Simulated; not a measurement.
# Rh4Ti4As4, r2SCAN: a self-consistent calculation at fixed positions

Program: an electronic-structure code (development build), plane waves with its own PAW datasets. The cell is strained, with displaced atoms. It was generated, and needn't be a real material.

## Input

Lengths are in Å, energies in eV and positions fractional. Keys for the starting density, mixing and convergence are left out.

```yaml
crystal:
  lattice:
    - [6.583604, -0.024088, 0.08424]
    - [-0.014512, 3.733422, -0.154916]
    - [0.098257, -0.299926, 7.326386]
  atoms:
    - { symbol: Rh, position: [0.853825, 0.222615, 0.048471] }
    - { symbol: Rh, position: [0.62707, 0.726051, 0.570011] }
    - { symbol: Rh, position: [0.361478, 0.189042, 0.43927] }
    - { symbol: Rh, position: [0.15682, 0.708878, 0.904172] }
    - { symbol: Ti, position: [0.965446, 0.277138, 0.690774] }
    - { symbol: Ti, position: [0.519788, 0.770399, 0.186424] }
    - { symbol: Ti, position: [0.442184, 0.239827, 0.813114] }
    - { symbol: Ti, position: [0.037636, 0.773379, 0.303224] }
    - { symbol: As, position: [0.222678, 0.229895, 0.111654] }
    - { symbol: As, position: [0.26016, 0.733069, 0.622152] }
    - { symbol: As, position: [0.759776, 0.224096, 0.363608] }
    - { symbol: As, position: [0.753649, 0.760807, 0.881915] }
kpoints:
  mp_grid: { grid: [3, 5, 3], shift: [0.0, 0.5, 0.0] }
magnetization:
  spin_polarized: false
scf:
  occupations: { method: methfessel_paxton, width: 0.0176 }
  lower_state_search: "off"
hamiltonian:
  pseudopotentials: { kind: paw }
  xc: r2scan
basis:
  ecutwfc: 500
```

## Result

- Free energy: -55145.9852 eV per cell, -4595.4988 eV per atom (its zero depends on the PAW datasets)
- Energy extrapolated to zero smearing: -55145.9852 eV per cell
- Valence electrons: 176
- k-points at the start of the run: 23
- Spin: not polarised

Electrons near each atom are the smooth valence density's integral over a sphere (radii in Å: Rh 1.40, Ti 1.40, As 1.40). The spheres may overlap, only waves up to 11 Å⁻¹ are summed, and the values aren't ionic charges.

| Atom | Electrons |
|---|---|
| Rh 1 | 16.88 |
| Rh 2 | 16.60 |
| Rh 3 | 16.68 |
| Rh 4 | 16.91 |
| Ti 5 | 10.93 |
| Ti 6 | 10.87 |
| Ti 7 | 10.98 |
| Ti 8 | 10.92 |
| As 9 | 14.67 |
| As 10 | 15.08 |
| As 11 | 14.60 |
| As 12 | 14.88 |

Long-wave Fourier components of the smooth valence density, as the integral over the cell of the density times exp(-iG·r), in electrons:

| h k l | d, Å | Re | Im |
|---|---|---|---|
| 0 0 1 | 7.306 | 1.77 | 4.46 |
| 1 0 0 | 6.582 | 0.01 | -3.79 |
| 1 0 1 | 4.954 | 23.9 | 0.73 |
| 1 0 -1 | 4.829 | 16.5 | 2.52 |
| 0 1 0 | 3.724 | 6.08 | 0.67 |
| 0 0 2 | 3.653 | 8.66 | 3.01 |
| 0 1 -1 | 3.434 | 18.5 | 7.42 |
| 2 0 0 | 3.291 | -24.3 | 2.94 |
| 1 -1 0 | 3.249 | -4.94 | 6.20 |
| 1 1 0 | 3.233 | -1.50 | -3.91 |
| 1 0 2 | 3.229 | -13.7 | 4.43 |
| 0 1 1 | 3.213 | -20.1 | -12.6 |
| 1 0 -2 | 3.160 | 7.08 | -0.96 |
| 1 -1 1 | 3.067 | 1.26 | 5.20 |

This state isn't known to be the ground state.
